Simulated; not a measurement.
# Ba2I2F2, r2SCAN: a self-consistent calculation at fixed positions

Program: an electronic-structure code (development build), plane waves with its own PAW datasets. The cell is strained, with displaced atoms. It was generated, and needn't be a real material.

## Input

Lengths are in Å, energies in eV and positions fractional. Keys for the starting density, mixing and convergence are left out.

```yaml
crystal:
  lattice:
    - [4.767557, -0.082535, -0.008385]
    - [-0.082535, 4.683192, 0.189163]
    - [-0.014345, 0.323617, 8.228922]
  atoms:
    - { symbol: Ba, position: [0.26046, 0.251642, 0.171663] }
    - { symbol: Ba, position: [0.748476, 0.740956, 0.837433] }
    - { symbol: I, position: [0.269379, 0.25645, 0.660721] }
    - { symbol: I, position: [0.75112, 0.750403, 0.352452] }
    - { symbol: F, position: [0.740843, 0.255546, 0.997636] }
    - { symbol: F, position: [0.262018, 0.753938, 0.003744] }
kpoints:
  mp_grid: { grid: [4, 4, 3], shift: [0.5, 0.5, 0.0] }
magnetization:
  spin_polarized: false
scf:
  occupations: { method: cold, width: 0.1601 }
  lower_state_search: "off"
hamiltonian:
  pseudopotentials: { kind: paw }
  xc: r2scan
basis:
  ecutwfc: 500
```

## Result

- Free energy: -28617.7115 eV per cell, -4769.6186 eV per atom (its zero depends on the PAW datasets)
- Energy extrapolated to zero smearing: -28617.7115 eV per cell
- Valence electrons: 68
- k-points at the start of the run: 24
- Spin: not polarised

Electrons near each atom are the smooth valence density's integral over a sphere (radii in Å: Ba 1.40, I 1.40, F 0.96). The spheres may overlap, only waves up to 11 Å⁻¹ are summed, and the values aren't ionic charges.

| Atom | Electrons |
|---|---|
| Ba 1 | 7.30 |
| Ba 2 | 7.31 |
| I 3 | 15.16 |
| I 4 | 15.15 |
| F 5 | 6.72 |
| F 6 | 6.72 |

Long-wave Fourier components of the smooth valence density, as the integral over the cell of the density times exp(-iG·r), in electrons:

| h k l | d, Å | Re | Im |
|---|---|---|---|
| 0 0 1 | 8.209 | 4.10 | 0.46 |
| 1 0 0 | 4.765 | -2.89 | 0.12 |
| 0 1 0 | 4.670 | -0.96 | 0.01 |
| 0 1 1 | 4.205 | 12.0 | -1.30 |
| 1 0 -1 | 4.124 | -11.7 | 0.48 |
| 1 0 1 | 4.119 | 11.2 | -1.75 |
| 0 0 2 | 4.105 | -1.87 | 0.95 |
| 0 1 -1 | 3.927 | -11.9 | 0.07 |
| 1 -1 0 | 3.395 | 18.9 | -1.63 |
| 1 1 0 | 3.279 | -18.0 | 1.46 |
| 0 1 2 | 3.212 | -25.9 | 2.27 |
| 1 -1 -1 | 3.204 | -20.4 | -0.37 |
| 1 0 -2 | 3.112 | 26.1 | 0.54 |
| 1 0 2 | 3.108 | -26.2 | 3.33 |

This state isn't known to be the ground state.
